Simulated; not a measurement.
# Ca2H4O4, PBE: a self-consistent calculation at fixed positions

Program: an electronic-structure code (development build), plane waves with its own PAW datasets. The cell is strained, with displaced atoms. It was generated, and needn't be a real material.

## Input

Lengths are in Å, energies in eV and positions fractional. Keys for the starting density, mixing and convergence are left out.

```yaml
crystal:
  lattice:
    - [5.606609, 3.211935, 0.002331]
    - [-1.877816, 3.227431, -0.008695]
    - [0.007556, -0.009398, 5.08508]
  atoms:
    - { symbol: Ca, position: [0.996379, 0.00616, 0.006092] }
    - { symbol: Ca, position: [0.499696, 0.502494, 0.999308] }
    - { symbol: H, position: [0.164284, 0.489514, 0.422717] }
    - { symbol: H, position: [0.671337, 0.000856, 0.427863] }
    - { symbol: H, position: [0.330004, 0.995425, 0.570947] }
    - { symbol: H, position: [0.829838, 0.489088, 0.576425] }
    - { symbol: O, position: [0.165488, 0.492265, 0.234562] }
    - { symbol: O, position: [0.664788, 0.001836, 0.23308] }
    - { symbol: O, position: [0.333312, 0.00013, 0.762132] }
    - { symbol: O, position: [0.833915, 0.51011, 0.773313] }
kpoints:
  mp_grid: { grid: [3, 5, 4], shift: [0.0, 0.0, 0.5] }
magnetization:
  spin_polarized: false
scf:
  occupations: { method: fermi_dirac, width: 0.0387 }
  lower_state_search: "off"
hamiltonian:
  pseudopotentials: { kind: paw }
  xc: pbe
basis:
  ecutwfc: 420
```

## Result

- Free energy: -5975.7161 eV per cell, -597.5716 eV per atom (its zero depends on the PAW datasets)
- Energy extrapolated to zero smearing: -5975.7161 eV per cell
- Valence electrons: 48
- k-points at the start of the run: 30
- Spin: not polarised

Electrons near each atom are the smooth valence density's integral over a sphere (radii in Å: Ca 1.40, H 0.66, O 0.95). The spheres may overlap, only waves up to 11 Å⁻¹ are summed, and the values aren't ionic charges.

| Atom | Electrons |
|---|---|
| Ca 1 | 8.45 |
| Ca 2 | 8.44 |
| H 3 | 1.08 |
| H 4 | 1.00 |
| H 5 | 1.04 |
| H 6 | 0.97 |
| O 7 | 5.83 |
| O 8 | 5.80 |
| O 9 | 5.81 |
| O 10 | 5.79 |

Long-wave Fourier components of the smooth valence density, as its integral over the cell times exp(-iG·r), in electrons:

| h k l | d, Å | Re | Im |
|---|---|---|---|
| 1 0 0 | 6.461 | 0.02 | 0.15 |
| 0 0 1 | 5.085 | 15.2 | -0.28 |
| 1 0 1 | 3.997 | 0.17 | 0.20 |
| 1 0 -1 | 3.995 | 0.14 | 0.79 |
| 0 1 0 | 3.734 | 0.01 | -0.20 |
| 1 -1 0 | 3.242 | 1.62 | 0.41 |
| 2 0 0 | 3.231 | 1.41 | 0.20 |
| 1 1 0 | 3.224 | 0.81 | -0.19 |
| 0 1 -1 | 3.016 | 0.28 | 0.11 |
| 0 1 1 | 3.003 | -0.88 | -0.26 |
| 1 -1 1 | 2.739 | 26.1 | 0.28 |
| 1 -1 -1 | 2.728 | -5.27 | 0.34 |
| 2 0 1 | 2.728 | -5.15 | 0.04 |
| 1 1 -1 | 2.727 | -4.92 | -0.02 |

This state isn't known to be the ground state.
